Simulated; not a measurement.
# Ni3Ti3Sb3, a composed functional: a self-consistent calculation at fixed positions

Program: an electronic-structure code (development build), plane waves with its own PAW datasets. The cell is a known structure type with other elements put in, then strained and with its atoms displaced. It was generated, and needn't be a real material.

## Input

Lengths are in Å, energies in eV and positions fractional. Keys for the starting density, mixing and convergence are left out.

```yaml
crystal:
  lattice:
    - [3.154575, 5.457157, -0.007828]
    - [-3.152082, 5.455718, -0.006526]
    - [-0.000822, -0.005237, 3.967122]
  atoms:
    - { symbol: Ni, position: [0.277464, 0.740895, 0.010356] }
    - { symbol: Ni, position: [0.731872, 0.012755, 0.018986] }
    - { symbol: Ni, position: [0.002824, 0.2492, 0.967991] }
    - { symbol: Ti, position: [0.588273, 0.406197, 0.476347] }
    - { symbol: Ti, position: [0.401473, 0.991579, 0.497238] }
    - { symbol: Ti, position: [0.981883, 0.579417, 0.499401] }
    - { symbol: Sb, position: [0.340722, 0.336097, 0.00337] }
    - { symbol: Sb, position: [0.649733, 0.683617, 0.987156] }
    - { symbol: Sb, position: [0.012741, 0.996327, 0.499938] }
kpoints:
  mp_grid: { grid: [4, 4, 5], shift: [0.0, 0.0, 0.5] }
magnetization:
  spin_polarized: false
scf:
  occupations: { method: fermi_dirac }
  lower_state_search: "off"
hamiltonian:
  pseudopotentials: { kind: paw }
  xc:
    exchange: { pbe: { weight: 1.0, kappa: 0.574, mu: 0.131 } }
    correlation: lda
basis:
  ecutwfc: 420
```

## Result

- Free energy: -44362.7969 eV per cell, -4929.1997 eV per atom (its zero depends on the PAW datasets)
- Energy extrapolated to zero smearing: -44362.6590 eV per cell
- Valence electrons: 135
- k-points at the start of the run: 42
- Spin: not polarised

Electrons near each atom are the smooth valence density's integral over a sphere (radii in Å: Ni 1.38, Ti 1.40, Sb 1.40). The spheres may overlap, only waves up to 11 Å⁻¹ are summed, and the values aren't ionic charges.

| Atom | Electrons |
|---|---|
| Ni 1 | 18.23 |
| Ni 2 | 18.06 |
| Ni 3 | 17.99 |
| Ti 4 | 11.07 |
| Ti 5 | 11.17 |
| Ti 6 | 10.98 |
| Sb 7 | 13.73 |
| Sb 8 | 13.84 |
| Sb 9 | 13.69 |

Long-wave Fourier components of the smooth valence density, as its integral over the cell times exp(-iG·r), in electrons:

| h k l | d, Å | Re | Im |
|---|---|---|---|
| 1 0 0 | 5.462 | 3.28 | -0.97 |
| 0 1 0 | 5.459 | 9.35 | -0.59 |
| 1 1 0 | 5.456 | 9.06 | -4.41 |
| 0 0 1 | 3.967 | 29.6 | -0.63 |
| 1 1 -1 | 3.213 | -4.61 | 3.31 |
| 1 0 -1 | 3.212 | -5.67 | -4.13 |
| 0 1 -1 | 3.211 | -1.60 | 0.51 |
| 0 1 1 | 3.208 | 2.65 | -1.43 |
| 1 0 1 | 3.207 | -4.52 | 3.71 |
| 1 1 1 | 3.205 | 5.84 | -1.15 |
| 1 -1 0 | 3.153 | 2.02 | 16.3 |
| 2 1 0 | 3.152 | -2.54 | -17.7 |
| 1 2 0 | 3.150 | 8.16 | 10.6 |
| 2 0 0 | 2.731 | 1.92 | 1.22 |

This state isn't known to be the ground state.
